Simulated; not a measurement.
# VO3La, r2SCAN: a self-consistent calculation at fixed positions

Program: an electronic-structure code (development build), plane waves with its own PAW datasets. The cell is a known structure type with other elements put in, at an estimated volume. It was generated, and needn't be a real material.

## Input

Lengths are in Å, energies in eV and positions fractional. Keys for the starting density, mixing and convergence are left out.

```yaml
crystal:
  lattice:
    - [4.11660713, 0.0, 0.0]
    - [0.0, 4.11660713, 0.0]
    - [0.0, 0.0, 4.11660713]
  atoms:
    - { symbol: V, position: [0.0, 0.0, 0.0], spin: 2.0 }
    - { symbol: O, position: [0.5, 0.0, 0.0] }
    - { symbol: O, position: [0.0, 0.5, 0.0] }
    - { symbol: O, position: [0.0, 0.0, 0.5] }
    - { symbol: La, position: [0.5, 0.5, 0.5] }
kpoints:
  mp_grid: { grid: [5, 5, 5], shift: [0.5, 0.5, 0.5] }
magnetization:
  spin_polarized: true
scf:
  occupations: { method: fermi_dirac }
  lower_state_search: "off"
hamiltonian:
  pseudopotentials: { kind: paw }
  xc: r2scan
basis:
  ecutwfc: 500
```

## Result

- Free energy: -10894.9994 eV per cell, -2178.9999 eV per atom (its zero depends on the PAW datasets)
- Energy extrapolated to zero smearing: -10894.9521 eV per cell
- Valence electrons: 42
- k-points at the start of the run: 10
- Spin: collinear
- Total spin moment of the cell: about 2.0 μB

Electrons near each atom are the smooth valence density's integral over a sphere (radii in Å: V 1.40, O 0.95, La 1.40). The spheres may overlap, only waves up to 11 Å⁻¹ are summed, and the values aren't ionic charges. The spin moments are the program's own, from other spheres that don't overlap.

| Atom | Electrons | Spin moment, μB |
|---|---|---|
| V 1 | 12.51 | 1.54 |
| O 2 | 5.67 | -0.01 |
| O 3 | 5.67 | -0.01 |
| O 4 | 5.67 | -0.01 |
| La 5 | 7.94 | 0.05 |

Long-wave Fourier components of the smooth valence density, as the integral over the cell of the density times exp(-iG·r), in electrons:

| h k l | d, Å | Re | Im |
|---|---|---|---|
| 0 0 1 | 4.117 | 9.17 | 0.00 |
| 0 1 0 | 4.117 | 9.17 | 0.00 |
| 1 0 0 | 4.117 | 9.17 | 0.00 |
| 0 1 1 | 2.911 | 7.35 | 0.00 |
| 0 1 -1 | 2.911 | 7.35 | 0.00 |
| 1 0 1 | 2.911 | 7.35 | 0.00 |
| 1 0 -1 | 2.911 | 7.35 | 0.00 |
| 1 1 0 | 2.911 | 7.35 | 0.00 |
| 1 -1 0 | 2.911 | 7.35 | 0.00 |
| 1 1 1 | 2.377 | -6.85 | 0.00 |
| 1 1 -1 | 2.377 | -6.85 | 0.00 |
| 1 -1 1 | 2.377 | -6.85 | 0.00 |
| 1 -1 -1 | 2.377 | -6.85 | 0.00 |
| 0 0 2 | 2.058 | 16.9 | 0.00 |

This state isn't known to be the ground state.
